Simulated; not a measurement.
# SeK2Cl6, r2SCAN: a self-consistent calculation at fixed positions

Program: an electronic-structure code (development build), plane waves with its own PAW datasets. The cell is a known structure type with other elements put in, then strained and with its atoms displaced. It was generated, and needn't be a real material.

## Input

Lengths are in Å, energies in eV and positions fractional. Keys for the starting density, mixing and convergence are left out.

```yaml
crystal:
  lattice:
    - [-0.230469, 4.965557, 4.918032]
    - [4.834693, 0.057598, 4.629965]
    - [5.037624, 4.880421, -0.145333]
  atoms:
    - { symbol: Se, position: [0.974873, 0.991933, 0.008503] }
    - { symbol: K, position: [0.267708, 0.233852, 0.226493] }
    - { symbol: K, position: [0.735353, 0.761145, 0.756916] }
    - { symbol: Cl, position: [0.73394, 0.234002, 0.228403] }
    - { symbol: Cl, position: [0.257792, 0.793115, 0.187111] }
    - { symbol: Cl, position: [0.240952, 0.788769, 0.774157] }
    - { symbol: Cl, position: [0.755821, 0.247955, 0.789328] }
    - { symbol: Cl, position: [0.199403, 0.261301, 0.755193] }
    - { symbol: Cl, position: [0.76626, 0.75608, 0.226923] }
kpoints:
  mp_grid: { grid: [3, 4, 3], shift: [0.0, 0.5, 0.0] }
magnetization:
  spin_polarized: false
scf:
  occupations: { method: fermi_dirac }
  lower_state_search: "off"
hamiltonian:
  pseudopotentials: { kind: paw }
  xc: r2scan
basis:
  ecutwfc: 500
```

## Result

- Free energy: -15074.1041 eV per cell, -1674.9005 eV per atom (its zero depends on the PAW datasets)
- Energy extrapolated to zero smearing: -15074.1041 eV per cell
- Valence electrons: 76
- k-points at the start of the run: 18
- Spin: not polarised

Electrons near each atom are the smooth valence density's integral over a sphere (radii in Å: Se 1.40, K 1.40, Cl 1.28). The spheres may overlap, only waves up to 11 Å⁻¹ are summed, and the values aren't ionic charges.

| Atom | Electrons |
|---|---|
| Se 1 | 15.47 |
| K 2 | 7.79 |
| K 3 | 7.79 |
| Cl 4 | 6.26 |
| Cl 5 | 6.28 |
| Cl 6 | 6.28 |
| Cl 7 | 6.34 |
| Cl 8 | 6.25 |
| Cl 9 | 6.32 |

Long-wave Fourier components of the smooth valence density, as its integral over the cell times exp(-iG·r), in electrons:

| h k l | d, Å | Re | Im |
|---|---|---|---|
| 1 0 0 | 5.920 | 14.4 | 2.27 |
| 0 0 1 | 5.783 | 21.7 | -0.32 |
| 1 1 1 | 5.567 | 19.4 | 1.76 |
| 0 1 0 | 5.476 | 18.3 | 0.27 |
| 0 1 1 | 5.037 | 11.1 | -0.73 |
| 1 0 1 | 4.893 | 10.5 | 3.03 |
| 1 1 0 | 4.831 | 9.82 | 0.35 |
| 1 0 -1 | 3.650 | 14.0 | -0.42 |
| 1 -1 0 | 3.516 | 14.0 | 0.32 |
| 1 1 2 | 3.503 | 16.0 | 4.02 |
| 2 1 1 | 3.489 | 14.0 | 4.17 |
| 0 1 -1 | 3.389 | 15.2 | 2.68 |
| 1 2 1 | 3.344 | 14.7 | 1.38 |
| 1 -1 -1 | 3.106 | 12.5 | 1.36 |

This state isn't known to be the ground state.
